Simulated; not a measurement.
# Y2Cu8P6, PBE: a self-consistent calculation at fixed positions

Program: an electronic-structure code (development build), plane waves with its own PAW datasets. The cell is a crystal's, with a point defect. It was generated, and needn't be a real material.

## Input

Lengths are in Å, energies in eV and positions fractional. Keys for the starting density, mixing and convergence are left out.

```yaml
crystal:
  lattice:
    - [5.685608, 0.00935, -0.069226]
    - [0.00935, 5.489392, -0.068169]
    - [-0.087942, -0.0866, 7.145857]
  atoms:
    - { symbol: "Y", position: [0.277138, 0.238125, 0.998948] }
    - { symbol: "Y", position: [0.706738, 0.7279, 0.992552] }
    - { symbol: Cu, position: [0.510759, 0.025909, 0.728473] }
    - { symbol: Cu, position: [0.451128, 0.482125, 0.659715] }
    - { symbol: Cu, position: [0.975944, 0.483754, 0.674495] }
    - { symbol: Cu, position: [0.993831, 0.03017, 0.680127] }
    - { symbol: Cu, position: [0.981856, 0.945081, 0.342124] }
    - { symbol: Cu, position: [0.986061, 0.533165, 0.325513] }
    - { symbol: Cu, position: [0.485142, 0.517872, 0.33721] }
    - { symbol: P, position: [0.499549, 0.989294, 0.319342] }
    - { symbol: P, position: [0.73579, 0.245346, 0.815449] }
    - { symbol: P, position: [0.260578, 0.704076, 0.839543] }
    - { symbol: P, position: [0.225592, 0.775384, 0.137219] }
    - { symbol: P, position: [0.756736, 0.276772, 0.13177] }
    - { symbol: P, position: [0.246079, 0.3058, 0.494251] }
    - { symbol: Cu, position: [0.729607, 0.76457, 0.528747] }
kpoints:
  mp_grid: { grid: [3, 4, 3], shift: [0.0, 0.5, 0.5] }
magnetization:
  spin_polarized: false
scf:
  occupations: { method: fermi_dirac }
  lower_state_search: "off"
hamiltonian:
  pseudopotentials: { kind: paw }
  xc: pbe
basis:
  ecutwfc: 420
```

## Result

- Free energy: -65232.6299 eV per cell, -4077.0394 eV per atom (its zero depends on the PAW datasets)
- Energy extrapolated to zero smearing: -65232.5615 eV per cell
- Valence electrons: 204
- k-points at the start of the run: 18
- Spin: not polarised

Electrons near each atom are the smooth valence density's integral over a sphere (radii in Å: Y 1.40, Cu 1.40, P 1.39). The spheres may overlap, only waves up to 11 Å⁻¹ are summed, and the values aren't ionic charges.

| Atom | Electrons |
|---|---|
| Y 1 | 9.07 |
| Y 2 | 9.08 |
| Cu 3 | 19.38 |
| Cu 4 | 19.70 |
| Cu 5 | 19.20 |
| Cu 6 | 18.96 |
| Cu 7 | 18.92 |
| Cu 8 | 19.03 |
| Cu 9 | 18.99 |
| P 10 | 4.65 |
| P 11 | 5.99 |
| P 12 | 5.20 |
| P 13 | 5.11 |
| P 14 | 4.83 |
| P 15 | 5.63 |
| Cu 16 | 19.17 |

Long-wave Fourier components of the smooth valence density, as its integral over the cell times exp(-iG·r), in electrons:

| h k l | d, Å | Re | Im |
|---|---|---|---|
| 0 0 1 | 7.143 | -50.9 | 19.8 |
| 1 0 0 | 5.684 | 8.51 | 14.6 |
| 0 1 0 | 5.488 | -15.8 | 15.5 |
| 1 0 -1 | 4.502 | -9.93 | -0.21 |
| 0 1 -1 | 4.404 | -3.06 | -30.1 |
| 1 0 1 | 4.396 | -13.4 | -26.5 |
| 0 1 1 | 4.301 | 27.1 | -0.74 |
| 1 1 0 | 3.954 | -9.77 | 11.0 |
| 1 -1 0 | 3.942 | 33.7 | 2.85 |
| 0 0 2 | 3.571 | -38.3 | -5.79 |
| 1 1 -1 | 3.511 | -4.87 | 6.34 |
| 1 -1 1 | 3.453 | -33.6 | -15.9 |
| 1 -1 -1 | 3.451 | -14.2 | 5.06 |
| 1 1 1 | 3.410 | 0.86 | -21.4 |

This state isn't known to be the ground state.
